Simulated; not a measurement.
# As8Sr6, r2SCAN: a self-consistent calculation at fixed positions

Program: an electronic-structure code (development build), plane waves with its own PAW datasets. The cell is strained, with displaced atoms. It was generated, and needn't be a real material.

## Input

Lengths are in Å, energies in eV and positions fractional. Keys for the starting density, mixing and convergence are left out.

```yaml
crystal:
  lattice:
    - [-7.422922, 0.188444, 3.032969]
    - [-0.106831, 0.159537, 5.800381]
    - [-0.184427, 8.952064, 3.139228]
  atoms:
    - { symbol: As, position: [0.792185, 0.874141, 0.998516] }
    - { symbol: As, position: [0.167337, 0.719863, 0.98415] }
    - { symbol: As, position: [0.651498, 0.952913, 0.493557] }
    - { symbol: As, position: [0.335413, 0.071238, 0.520818] }
    - { symbol: As, position: [0.305491, 0.430794, 0.83586] }
    - { symbol: As, position: [0.638035, 0.598405, 0.174392] }
    - { symbol: As, position: [0.168411, 0.917827, 0.34598] }
    - { symbol: As, position: [0.838186, 0.46585, 0.664916] }
    - { symbol: Sr, position: [0.972862, 0.2379, 0.011635] }
    - { symbol: Sr, position: [0.480799, 0.490142, 0.50686] }
    - { symbol: Sr, position: [0.505464, 0.190806, 0.145181] }
    - { symbol: Sr, position: [0.531195, 0.794344, 0.839352] }
    - { symbol: Sr, position: [0.989266, 0.91564, 0.670692] }
    - { symbol: Sr, position: [0.997788, 0.525597, 0.343836] }
kpoints:
  mp_grid: { grid: [3, 4, 2], shift: [0.5, 0.0, 0.5] }
magnetization:
  spin_polarized: false
scf:
  occupations: { method: fermi_dirac }
  lower_state_search: "off"
hamiltonian:
  pseudopotentials: { kind: paw }
  xc: r2scan
basis:
  ecutwfc: 500
```

## Result

- Free energy: -60261.2975 eV per cell, -4304.3784 eV per atom (its zero depends on the PAW datasets)
- Energy extrapolated to zero smearing: -60261.2879 eV per cell
- Valence electrons: 180
- k-points at the start of the run: 12
- Spin: not polarised

Electrons near each atom are the smooth valence density's integral over a sphere (radii in Å: As 1.40, Sr 1.40). The spheres may overlap, only waves up to 11 Å⁻¹ are summed, and the values aren't ionic charges.

| Atom | Electrons |
|---|---|
| As 1 | 14.20 |
| As 2 | 14.14 |
| As 3 | 14.17 |
| As 4 | 14.15 |
| As 5 | 14.17 |
| As 6 | 14.19 |
| As 7 | 14.04 |
| As 8 | 14.12 |
| Sr 9 | 8.07 |
| Sr 10 | 8.12 |
| Sr 11 | 8.10 |
| Sr 12 | 8.09 |
| Sr 13 | 8.10 |
| Sr 14 | 8.04 |

Long-wave Fourier components of the smooth valence density, as the integral over the cell of the density times exp(-iG·r), in electrons:

| h k l | d, Å | Re | Im |
|---|---|---|---|
| 0 0 1 | 8.860 | -0.49 | 3.58 |
| 1 0 0 | 7.364 | -4.13 | 0.92 |
| 1 0 1 | 5.743 | 11.4 | 7.55 |
| 1 0 -1 | 5.587 | 7.16 | 0.00 |
| 1 1 1 | 5.306 | 2.72 | 15.1 |
| 0 1 1 | 5.157 | -11.9 | 2.92 |
| 1 1 0 | 5.127 | -8.73 | 1.08 |
| 0 1 0 | 5.046 | 3.88 | 23.0 |
| 0 0 2 | 4.430 | 27.5 | 0.59 |
| 1 1 2 | 4.135 | -25.5 | 25.2 |
| 0 1 2 | 4.035 | 21.1 | 12.0 |
| 1 1 -1 | 3.891 | 21.1 | 23.0 |
| 0 1 -1 | 3.881 | -20.8 | 21.3 |
| 1 0 2 | 3.844 | 28.9 | 4.87 |

This state isn't known to be the ground state.
